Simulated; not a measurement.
# N4Be4Ca2, PBE: a self-consistent calculation at fixed positions

Program: an electronic-structure code (development build), plane waves with its own PAW datasets. The cell is strained, with displaced atoms. It was generated, and needn't be a real material.

## Input

Lengths are in Å, energies in eV and positions fractional. Keys for the starting density, mixing and convergence are left out.

```yaml
crystal:
  lattice:
    - [-2.790925, 2.7403, 3.50851]
    - [2.774693, -2.726657, 3.48436]
    - [2.813887, 2.74962, -3.497481]
  atoms:
    - { symbol: "N", position: [0.352117, 0.859729, 0.203642] }
    - { symbol: "N", position: [0.799219, 0.66389, 0.461911] }
    - { symbol: "N", position: [0.663016, 0.190412, 0.85695] }
    - { symbol: "N", position: [0.195281, 0.308284, 0.482769] }
    - { symbol: Be, position: [0.886398, 0.378256, 0.26933] }
    - { symbol: Be, position: [0.403592, 0.155331, 0.520769] }
    - { symbol: Be, position: [0.076808, 0.570267, 0.676295] }
    - { symbol: Be, position: [0.602478, 0.834773, 0.465681] }
    - { symbol: Ca, position: [0.22452, 0.191104, 0.959437] }
    - { symbol: Ca, position: [0.749706, 0.724533, 0.961515] }
kpoints:
  mp_grid: { grid: [4, 4, 5], shift: [0.0, 0.0, 0.5] }
magnetization:
  spin_polarized: false
scf:
  occupations: { method: fermi_dirac }
  lower_state_search: "off"
hamiltonian:
  pseudopotentials: { kind: paw }
  xc: pbe
basis:
  ecutwfc: 420
```

## Result

- Free energy: -5548.0300 eV per cell, -554.8030 eV per atom (its zero depends on the PAW datasets)
- Energy extrapolated to zero smearing: -5548.0300 eV per cell
- Valence electrons: 48
- k-points at the start of the run: 42
- Spin: not polarised

Electrons near each atom are the smooth valence density's integral over a sphere (radii in Å: N 1.02, Be 1.31, Ca 1.40). The spheres may overlap, only waves up to 11 Å⁻¹ are summed, and the values aren't ionic charges.

| Atom | Electrons |
|---|---|
| N 1 | 5.04 |
| N 2 | 5.16 |
| N 3 | 5.02 |
| N 4 | 5.14 |
| Be 5 | 3.96 |
| Be 6 | 5.03 |
| Be 7 | 3.21 |
| Be 8 | 4.53 |
| Ca 9 | 8.55 |
| Ca 10 | 8.55 |

Long-wave Fourier components of the smooth valence density, as the integral over the cell of the density times exp(-iG·r), in electrons:

| h k l | d, Å | Re | Im |
|---|---|---|---|
| 1 0 -1 | 4.376 | 1.73 | 0.98 |
| 0 1 0 | 4.356 | 1.49 | -0.90 |
| 1 0 0 | 4.327 | -0.99 | 0.59 |
| 0 1 -1 | 4.310 | 0.28 | -0.42 |
| 0 0 1 | 3.933 | 6.53 | 0.96 |
| 1 -1 0 | 3.900 | 9.27 | -3.77 |
| 1 1 -1 | 3.496 | 6.68 | -1.80 |
| 1 -1 -1 | 2.794 | 2.01 | -4.51 |
| 1 -1 1 | 2.745 | 3.20 | 0.50 |
| 1 1 -2 | 2.614 | -13.8 | 3.60 |
| 1 1 0 | 2.612 | -13.8 | -4.63 |
| 2 0 -1 | 2.611 | -12.1 | -0.43 |
| 0 2 -1 | 2.595 | -11.8 | -1.98 |
| 1 0 -2 | 2.355 | 7.61 | 0.89 |

This state isn't known to be the ground state.
